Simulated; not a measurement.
# InAg, PBE: a self-consistent calculation at fixed positions

Program: an electronic-structure code (development build), plane waves with its own PAW datasets. The system is an isolated atom, molecule or cluster in a periodic box.

## Input

Lengths are in Å, energies in eV and positions fractional. Keys for the starting density, mixing and convergence are left out.

```yaml
crystal:
  lattice:
    - [9.027229, 0.0, 0.0]
    - [0.0, 9.870239, 0.0]
    - [0.0, 0.0, 10.82999]
  atoms:
    - { symbol: In, position: [0.484719, 0.547822, 0.242926] }
    - { symbol: Ag, position: [0.829646, 0.62401, 0.455411] }
kpoints:
  mp_grid: { grid: [1, 1, 1], shift: [0.0, 0.0, 0.0] }
magnetization:
  spin_polarized: false
scf:
  occupations: { method: fermi_dirac }
  lower_state_search: "off"
hamiltonian:
  pseudopotentials: { kind: paw }
  xc: pbe
basis:
  ecutwfc: 420
```

## Result

- Free energy: -13184.6233 eV per cell, -6592.3116 eV per atom (its zero depends on the PAW datasets)
- Energy extrapolated to zero smearing: -13184.5935 eV per cell
- Valence electrons: 32
- k-points at the start of the run: 1
- Spin: not polarised

Electrons near each atom are the smooth valence density's integral over a sphere (radii in Å: In 1.40, Ag 1.40). The spheres may overlap, only waves up to 11 Å⁻¹ are summed, and the values aren't ionic charges.

| Atom | Electrons |
|---|---|
| In 1 | 11.18 |
| Ag 2 | 17.84 |

Long-wave Fourier components of the smooth valence density, as its integral over the cell times exp(-iG·r), in electrons:

| h k l | d, Å | Re | Im |
|---|---|---|---|
| 0 0 1 | 10.830 | -17.3 | -17.2 |
| 0 1 0 | 9.870 | -24.5 | 16.5 |
| 1 0 0 | 9.027 | -3.02 | 15.0 |
| 0 1 1 | 7.295 | 18.5 | 2.55 |
| 0 1 -1 | 7.295 | 4.80 | -26.3 |
| 1 0 1 | 6.934 | -5.26 | -6.21 |
| 1 0 -1 | 6.934 | -11.8 | -23.8 |
| 1 1 0 | 6.661 | -5.82 | -7.37 |
| 1 -1 0 | 6.661 | 15.2 | -12.5 |
| 1 1 1 | 5.674 | 12.4 | -1.16 |
| 1 1 -1 | 5.674 | 19.5 | 10.6 |
| 1 -1 1 | 5.674 | -4.47 | 4.62 |
| 1 -1 -1 | 5.674 | -3.68 | 27.0 |
| 0 0 2 | 5.415 | 3.63 | 7.97 |

This state isn't known to be the ground state.
